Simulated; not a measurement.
# I2Ga4, PBE: a self-consistent calculation at fixed positions

Program: an electronic-structure code (development build), plane waves with its own PAW datasets. The cell is a known structure type with other elements put in, then strained and with its atoms displaced. It was generated, and needn't be a real material.

## Input

Lengths are in Å, energies in eV and positions fractional. Keys for the starting density, mixing and convergence are left out.

```yaml
crystal:
  lattice:
    - [4.771334, 0.00685, 0.075754]
    - [-2.379735, 4.08528, -0.113428]
    - [0.121786, -0.140248, 7.93969]
  atoms:
    - { symbol: I, position: [0.990274, 0.97842, 0.23968] }
    - { symbol: I, position: [0.019896, 0.997987, 0.747617] }
    - { symbol: Ga, position: [0.322091, 0.6581, 0.451846] }
    - { symbol: Ga, position: [0.663308, 0.321863, 0.945836] }
    - { symbol: Ga, position: [0.335275, 0.67347, 0.041887] }
    - { symbol: Ga, position: [0.653689, 0.325823, 0.545334] }
kpoints:
  mp_grid: { grid: [4, 5, 3], shift: [0.0, 0.5, 0.5] }
magnetization:
  spin_polarized: false
scf:
  occupations: { method: fermi_dirac }
  lower_state_search: "off"
hamiltonian:
  pseudopotentials: { kind: paw }
  xc: pbe
total_charge: -1
basis:
  ecutwfc: 420
```

## Result

- Free energy: -30148.5521 eV per cell, -5024.7587 eV per atom (its zero depends on the PAW datasets)
- Energy extrapolated to zero smearing: -30148.4969 eV per cell
- Valence electrons: 87
- k-points at the start of the run: 31
- Spin: not polarised

Electrons near each atom are the smooth valence density's integral over a sphere (radii in Å: I 1.40, Ga 1.40). The spheres may overlap, only waves up to 11 Å⁻¹ are summed, and the values aren't ionic charges.

| Atom | Electrons |
|---|---|
| I 1 | 15.14 |
| I 2 | 15.14 |
| Ga 3 | 11.81 |
| Ga 4 | 11.83 |
| Ga 5 | 11.83 |
| Ga 6 | 11.83 |

Long-wave Fourier components of the smooth valence density, as its integral over the cell times exp(-iG·r), in electrons:

| h k l | d, Å | Re | Im |
|---|---|---|---|
| 0 0 1 | 7.933 | 0.70 | 0.72 |
| 1 0 0 | 4.126 | 3.77 | -1.64 |
| 1 -1 0 | 4.113 | 3.53 | -2.81 |
| 0 1 0 | 4.087 | 5.09 | 1.17 |
| 0 0 2 | 3.966 | 9.68 | -0.34 |
| 1 -1 1 | 3.721 | 10.6 | 0.26 |
| 0 1 -1 | 3.688 | -10.1 | 0.50 |
| 1 0 1 | 3.674 | -7.47 | -0.23 |
| 1 0 -1 | 3.647 | 8.25 | 1.25 |
| 1 -1 -1 | 3.586 | -10.8 | 0.84 |
| 0 1 1 | 3.581 | 13.2 | 0.91 |
| 1 -1 2 | 2.922 | -34.9 | -0.12 |
| 0 1 -2 | 2.899 | -34.1 | 1.12 |
| 1 0 2 | 2.872 | -34.3 | -2.14 |

This state isn't known to be the ground state.
